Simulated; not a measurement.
# HoPb, PBE: a self-consistent calculation at fixed positions

Program: an electronic-structure code (development build), plane waves with its own PAW datasets. The cell is a known structure type with other elements put in, then strained and with its atoms displaced. It was generated, and needn't be a real material.

## Input

Lengths are in Å, energies in eV and positions fractional. Keys for the starting density, mixing and convergence are left out.

```yaml
crystal:
  lattice:
    - [-0.002983, 3.230961, 3.338801]
    - [3.063166, 0.043092, 3.292725]
    - [3.036549, 3.158268, 0.06971]
  atoms:
    - { symbol: Ho, position: [0.903487, 0.013051, 0.073762] }
    - { symbol: Pb, position: [0.520711, 0.500829, 0.511474] }
kpoints:
  mp_grid: { grid: [5, 5, 5], shift: [0.5, 0.0, 0.5] }
magnetization:
  spin_polarized: false
scf:
  occupations: { method: fermi_dirac }
  lower_state_search: "off"
hamiltonian:
  pseudopotentials: { kind: paw }
  xc: pbe
basis:
  ecutwfc: 420
```

## Result

- Free energy: -23223.5765 eV per cell, -11611.7883 eV per atom (its zero depends on the PAW datasets)
- Energy extrapolated to zero smearing: -23223.2410 eV per cell
- Valence electrons: 35
- k-points at the start of the run: 63
- Spin: not polarised

Electrons near each atom are the smooth valence density's integral over a sphere (radii in Å: Ho 1.40, Pb 1.40). The spheres may overlap, only waves up to 11 Å⁻¹ are summed, and the values aren't ionic charges.

| Atom | Electrons |
|---|---|
| Ho 1 | 18.96 |
| Pb 2 | 12.21 |

Long-wave Fourier components of the smooth valence density, as its integral over the cell times exp(-iG·r), in electrons:

| h k l | d, Å | Re | Im |
|---|---|---|---|
| 1 0 0 | 3.698 | 3.58 | 9.96 |
| 1 1 1 | 3.692 | 6.43 | 2.80 |
| 0 1 0 | 3.632 | 6.20 | -1.21 |
| 0 0 1 | 3.590 | 4.66 | -6.13 |
| 1 1 0 | 3.279 | 20.5 | 6.05 |
| 1 0 1 | 3.171 | 21.6 | 0.40 |
| 0 1 1 | 3.051 | 19.2 | -7.66 |
| 2 1 1 | 2.322 | 13.8 | 5.11 |
| 1 2 1 | 2.242 | 15.7 | -1.29 |
| 0 1 -1 | 2.240 | 15.1 | 4.35 |
| 1 0 -1 | 2.225 | 10.1 | 9.06 |
| 1 -1 0 | 2.209 | 13.1 | 6.10 |
| 1 1 2 | 2.188 | 14.3 | -5.45 |
| 2 2 1 | 1.980 | 3.94 | 6.55 |

This state isn't known to be the ground state.
